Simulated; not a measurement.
# Sb4Pd2La2, LDA: a self-consistent calculation at fixed positions

Program: an electronic-structure code (development build), plane waves with its own PAW datasets. The cell is a known structure type with other elements put in, at an estimated volume. It was generated, and needn't be a real material.

## Input

Lengths are in Å, energies in eV and positions fractional. Keys for the starting density, mixing and convergence are left out.

```yaml
crystal:
  lattice:
    - [4.49823201, 0.0, 0.0]
    - [0.0, 4.49823201, 0.0]
    - [0.0, 0.0, 9.83056183]
  atoms:
    - { symbol: Sb, position: [0.75, 0.25, 0.5] }
    - { symbol: Sb, position: [0.25, 0.75, 0.5] }
    - { symbol: Pd, position: [0.75, 0.25, 0.0] }
    - { symbol: Pd, position: [0.25, 0.75, 0.0] }
    - { symbol: La, position: [0.25, 0.25, 0.2546] }
    - { symbol: La, position: [0.75, 0.75, 0.7454] }
    - { symbol: Sb, position: [0.25, 0.25, 0.6545] }
    - { symbol: Sb, position: [0.75, 0.75, 0.3455] }
kpoints:
  mp_grid: { grid: [4, 4, 2], shift: [0.0, 0.0, 0.5] }
magnetization:
  spin_polarized: false
scf:
  occupations: { method: gaussian, width: 0.0963 }
  lower_state_search: "off"
hamiltonian:
  pseudopotentials: { kind: paw }
  xc: lda
basis:
  ecutwfc: 420
```

## Result

- Free energy: -51181.7023 eV per cell, -6397.7128 eV per atom (its zero depends on the PAW datasets)
- Energy extrapolated to zero smearing: -51181.6880 eV per cell
- Valence electrons: 118
- k-points at the start of the run: 6
- Spin: not polarised

Electrons near each atom are the smooth valence density's integral over a sphere (radii in Å: Sb 1.40, Pd 1.40, La 1.40). The spheres may overlap, only waves up to 11 Å⁻¹ are summed, and the values aren't ionic charges.

| Atom | Electrons |
|---|---|
| Sb 1 | 13.55 |
| Sb 2 | 13.55 |
| Pd 3 | 16.98 |
| Pd 4 | 16.98 |
| La 5 | 8.27 |
| La 6 | 8.27 |
| Sb 7 | 13.42 |
| Sb 8 | 13.42 |

Long-wave Fourier components of the smooth valence density, as its integral over the cell times exp(-iG·r), in electrons:

| h k l | d, Å | Re | Im |
|---|---|---|---|
| 0 0 1 | 9.831 | -10.2 | 0.00 |
| 0 0 2 | 4.915 | 31.5 | 0.00 |
| 0 1 1 | 4.090 | 5.93 | 0.00 |
| 0 1 -1 | 4.090 | -5.93 | 0.00 |
| 1 0 1 | 4.090 | 5.93 | 0.00 |
| 1 0 -1 | 4.090 | -5.93 | 0.00 |
| 0 1 2 | 3.318 | -17.2 | 0.00 |
| 0 1 -2 | 3.318 | 17.2 | 0.00 |
| 1 0 2 | 3.318 | -17.2 | 0.00 |
| 1 0 -2 | 3.318 | 17.2 | 0.00 |
| 0 0 3 | 3.277 | 25.3 | 0.00 |
| 1 1 0 | 3.181 | 15.5 | 0.00 |
| 1 -1 0 | 3.181 | -15.5 | 0.00 |
| 1 1 1 | 3.026 | 15.9 | 0.00 |

This state isn't known to be the ground state.
